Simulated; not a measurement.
# PrTaSr2O6, PBE +U: a self-consistent calculation at fixed positions

Program: an electronic-structure code (development build), plane waves with its own PAW datasets. The cell is a known structure type with other elements put in, at an estimated volume. It was generated, and needn't be a real material.

## Input

Lengths are in Å, energies in eV and positions fractional. Keys for the starting density, mixing and convergence are left out.

```yaml
crystal:
  lattice:
    - [0.0, 4.36433033, 4.36433033]
    - [4.36433033, 0.0, 4.36433033]
    - [4.36433033, 4.36433033, 0.0]
  atoms:
    - { symbol: Pr, position: [0.0, 0.0, 0.0], spin: 2.0 }
    - { symbol: Ta, position: [0.5, 0.5, 0.5] }
    - { symbol: Sr, position: [0.25, 0.25, 0.25] }
    - { symbol: Sr, position: [0.75, 0.75, 0.75] }
    - { symbol: O, position: [0.727984576, 0.272015424, 0.272015424] }
    - { symbol: O, position: [0.272015424, 0.727984576, 0.727984576] }
    - { symbol: O, position: [0.272015424, 0.727984576, 0.272015424] }
    - { symbol: O, position: [0.727984576, 0.272015424, 0.727984576] }
    - { symbol: O, position: [0.272015424, 0.272015424, 0.727984576] }
    - { symbol: O, position: [0.727984576, 0.727984576, 0.272015424] }
kpoints:
  mp_grid: { grid: [4, 4, 4], shift: [0.0, 0.0, 0.0] }
magnetization:
  spin_polarized: true
scf:
  occupations: { method: fermi_dirac }
hamiltonian:
  pseudopotentials: { kind: paw }
  xc: pbe
  hubbard:
    projectors: all-electron-ortho-atomic
    sites: [{ species: Pr, l: f, u_eff: 3.38 }]
basis:
  ecutwfc: 420
```

## Result

- Free energy: -27374.1177 eV per cell, -2737.4118 eV per atom (its zero depends on the PAW datasets)
- Energy extrapolated to zero smearing: -27374.1177 eV per cell
- Valence electrons: 82
- k-points at the start of the run: 36 (the crystal's symmetry wasn't imposed)
- Spin: collinear
- Total spin moment of the cell: about 2.0 μB

Electrons near each atom are the smooth valence density's integral over a sphere (radii in Å: Pr 1.40, Ta 1.40, Sr 1.40, O 0.95). The spheres may overlap, only waves up to 11 Å⁻¹ are summed, and the values aren't ionic charges. The spin moments are the program's own, from other spheres that don't overlap.

| Atom | Electrons | Spin moment, μB |
|---|---|---|
| Pr 1 | 10.50 | 1.89 |
| Ta 2 | 11.89 | 0.00 |
| Sr 3 | 7.89 | 0.00 |
| Sr 4 | 7.89 | 0.00 |
| O 5 | 5.69 | -0.01 |
| O 6 | 5.69 | -0.01 |
| O 7 | 5.69 | -0.01 |
| O 8 | 5.69 | -0.01 |
| O 9 | 5.69 | -0.01 |
| O 10 | 5.69 | -0.01 |

Eigenvalues of the Hubbard occupation matrices (spin up; spin down):

- Pr 1 4f: 0.01 0.01 0.02 0.03 0.03 1.00 1.00; 0.00 0.01 0.01 0.01 0.02 0.03 0.03

Long-wave Fourier components of the smooth valence density, as its integral over the cell times exp(-iG·r), in electrons:

| h k l | d, Å | Re | Im |
|---|---|---|---|
| 0 0 1 | 5.040 | -5.03 | 0.00 |
| 0 1 0 | 5.040 | -5.03 | 0.00 |
| 1 0 0 | 5.040 | -5.03 | 0.00 |
| 1 1 1 | 5.040 | -5.03 | 0.00 |
| 0 1 1 | 4.364 | 15.5 | 0.00 |
| 1 0 1 | 4.364 | 15.5 | 0.00 |
| 1 1 0 | 4.364 | 15.5 | 0.00 |
| 0 1 -1 | 3.086 | 13.4 | 0.00 |
| 1 0 -1 | 3.086 | 13.4 | 0.00 |
| 1 1 2 | 3.086 | 13.4 | 0.00 |
| 1 2 1 | 3.086 | 13.4 | 0.00 |
| 1 -1 0 | 3.086 | 13.4 | 0.00 |
| 2 1 1 | 3.086 | 13.4 | 0.00 |
| 1 1 -1 | 2.632 | 0.23 | 0.00 |

This state isn't known to be the ground state. An open f shell has many self-consistent states, and a run often ends in a higher one.
